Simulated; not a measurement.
# Be10Au2, a composed functional: a self-consistent calculation at fixed positions

Program: an electronic-structure code (development build), plane waves with its own PAW datasets. The cell is a slab in vacuum. It was generated, and needn't be a real material.

## Input

Lengths are in Å, energies in eV and positions fractional. Keys for the starting density, mixing and convergence are left out.

```yaml
crystal:
  lattice:
    - [4.145869, 0.0, 0.0]
    - [1.99187, 3.62488, 0.0]
    - [0.0, 0.0, 22.90077058]
  atoms:
    - { symbol: Be, position: [0.919275, 0.87856, 0.46336179] }
    - { symbol: Be, position: [0.239177, 0.219086, 0.62531388] }
    - { symbol: Be, position: [0.387174, 0.924797, 0.47115291] }
    - { symbol: Be, position: [0.746856, 0.224708, 0.62798273] }
    - { symbol: Be, position: [0.736214, 0.75698, 0.39800976] }
    - { symbol: Be, position: [0.057388, 0.095474, 0.54919114] }
    - { symbol: Be, position: [0.910587, 0.389769, 0.4764188] }
    - { symbol: Be, position: [0.212285, 0.747514, 0.62883345] }
    - { symbol: Au, position: [0.032409, 0.049309, 0.37116655] }
    - { symbol: Au, position: [0.46139, 0.373676, 0.53224306] }
    - { symbol: Be, position: [0.361925, 0.43255, 0.41267844] }
    - { symbol: Be, position: [0.726151, 0.737927, 0.5666288] }
kpoints:
  mp_grid: { grid: [5, 5, 1], shift: [0.0, 0.0, 0.0] }
magnetization:
  spin_polarized: false
scf:
  occupations: { method: methfessel_paxton, width: 0.035 }
  lower_state_search: "off"
hamiltonian:
  pseudopotentials: { kind: paw }
  xc: { exchange: r2scan, correlation: pbe }
efield:
  axis: 3
  dipole_correction: true
basis:
  ecutwfc: 500
```

## Result

- Free energy: -27252.1908 eV per cell, -2271.0159 eV per atom (its zero depends on the PAW datasets)
- Energy extrapolated to zero smearing: -27252.1906 eV per cell
- Valence electrons: 58
- k-points at the start of the run: 13
- Spin: not polarised

Electrons near each atom are the smooth valence density's integral over a sphere (radii in Å: Be 1.31, Au 1.40). The spheres may overlap, only waves up to 11 Å⁻¹ are summed, and the values aren't ionic charges.

| Atom | Electrons |
|---|---|
| Be 1 | 2.67 |
| Be 2 | 2.23 |
| Be 3 | 2.54 |
| Be 4 | 2.18 |
| Be 5 | 2.37 |
| Be 6 | 2.68 |
| Be 7 | 2.64 |
| Be 8 | 2.09 |
| Au 9 | 17.93 |
| Au 10 | 18.30 |
| Be 11 | 1.92 |
| Be 12 | 2.06 |

Long-wave Fourier components of the smooth valence density, as its integral over the cell times exp(-iG·r), in electrons:

| h k l | d, Å | Re | Im |
|---|---|---|---|
| 0 0 1 | 22.901 | -48.2 | -7.50 |
| 0 0 2 | 11.450 | 25.0 | 8.53 |
| 0 0 3 | 7.634 | -2.46 | -1.08 |
| 0 0 4 | 5.725 | -7.88 | -11.1 |
| 0 0 5 | 4.580 | 4.42 | 21.0 |
| 0 0 6 | 3.817 | 5.56 | -23.4 |
| 1 0 0 | 3.633 | 1.38 | -5.68 |
| 0 1 0 | 3.625 | 4.41 | -13.2 |
| 1 0 1 | 3.589 | 1.76 | -6.93 |
| 1 0 -1 | 3.589 | 3.10 | 16.2 |
| 0 1 1 | 3.580 | -0.71 | 1.10 |
| 0 1 -1 | 3.580 | -0.53 | 22.1 |
| 1 1 0 | 3.564 | 17.9 | 4.15 |
| 1 1 1 | 3.522 | -20.4 | -11.9 |

This state isn't known to be the ground state.
